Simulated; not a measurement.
# Au2Tm2Sn2, PBE: a self-consistent calculation at fixed positions

Program: an electronic-structure code (development build), plane waves with its own PAW datasets. The cell is strained, with displaced atoms. It was generated, and needn't be a real material.

## Input

Lengths are in Å, energies in eV and positions fractional. Keys for the starting density, mixing and convergence are left out.

```yaml
crystal:
  lattice:
    - [-3.511542, 6.695284, 3.305912]
    - [3.494362, 0.001768, 3.285196]
    - [3.412501, 3.256307, 0.083629]
  atoms:
    - { symbol: Au, position: [0.132717, 0.403724, 0.261508] }
    - { symbol: Au, position: [0.635795, 0.83754, 0.233521] }
    - { symbol: Tm, position: [0.24828, 0.750626, 0.537678] }
    - { symbol: Tm, position: [0.764799, 0.302019, 0.51379] }
    - { symbol: Sn, position: [0.978452, 0.971615, 0.041414] }
    - { symbol: Sn, position: [0.490463, 0.53603, 0.999507] }
kpoints:
  mp_grid: { grid: [3, 5, 5], shift: [0.0, 0.5, 0.5] }
magnetization:
  spin_polarized: false
scf:
  occupations: { method: fermi_dirac }
  lower_state_search: "off"
hamiltonian:
  pseudopotentials: { kind: paw }
  xc: pbe
basis:
  ecutwfc: 420
```

## Result

- Free energy: -64172.9994 eV per cell, -10695.4999 eV per atom (its zero depends on the PAW datasets)
- Energy extrapolated to zero smearing: -64172.5829 eV per cell
- Valence electrons: 112
- k-points at the start of the run: 38
- Spin: not polarised

Electrons near each atom are the smooth valence density's integral over a sphere (radii in Å: Au 1.40, Tm 1.40, Sn 1.40). The spheres may overlap, only waves up to 11 Å⁻¹ are summed, and the values aren't ionic charges.

| Atom | Electrons |
|---|---|
| Au 1 | 18.02 |
| Au 2 | 18.11 |
| Tm 3 | 20.93 |
| Tm 4 | 21.05 |
| Sn 5 | 12.36 |
| Sn 6 | 12.32 |

Long-wave Fourier components of the smooth valence density, as its integral over the cell times exp(-iG·r), in electrons:

| h k l | d, Å | Re | Im |
|---|---|---|---|
| 1 0 0 | 7.782 | 2.39 | 1.09 |
| 0 1 1 | 4.132 | 8.99 | 6.71 |
| 0 1 0 | 3.944 | -9.91 | 9.00 |
| 1 0 1 | 3.923 | -0.74 | -0.43 |
| 2 0 0 | 3.891 | -19.4 | -21.3 |
| 1 1 1 | 3.880 | -13.1 | 38.8 |
| 1 -1 0 | 3.870 | -13.6 | 25.3 |
| 0 0 1 | 3.749 | -15.2 | -24.3 |
| 1 -1 -1 | 3.456 | 25.4 | 16.6 |
| 2 0 1 | 3.300 | 24.6 | -4.31 |
| 1 1 0 | 3.247 | 23.8 | -4.58 |
| 2 -1 0 | 3.127 | -0.94 | 2.52 |
| 2 1 1 | 3.052 | -1.41 | -0.15 |
| 1 0 -1 | 3.010 | -6.10 | 3.96 |

This state isn't known to be the ground state.
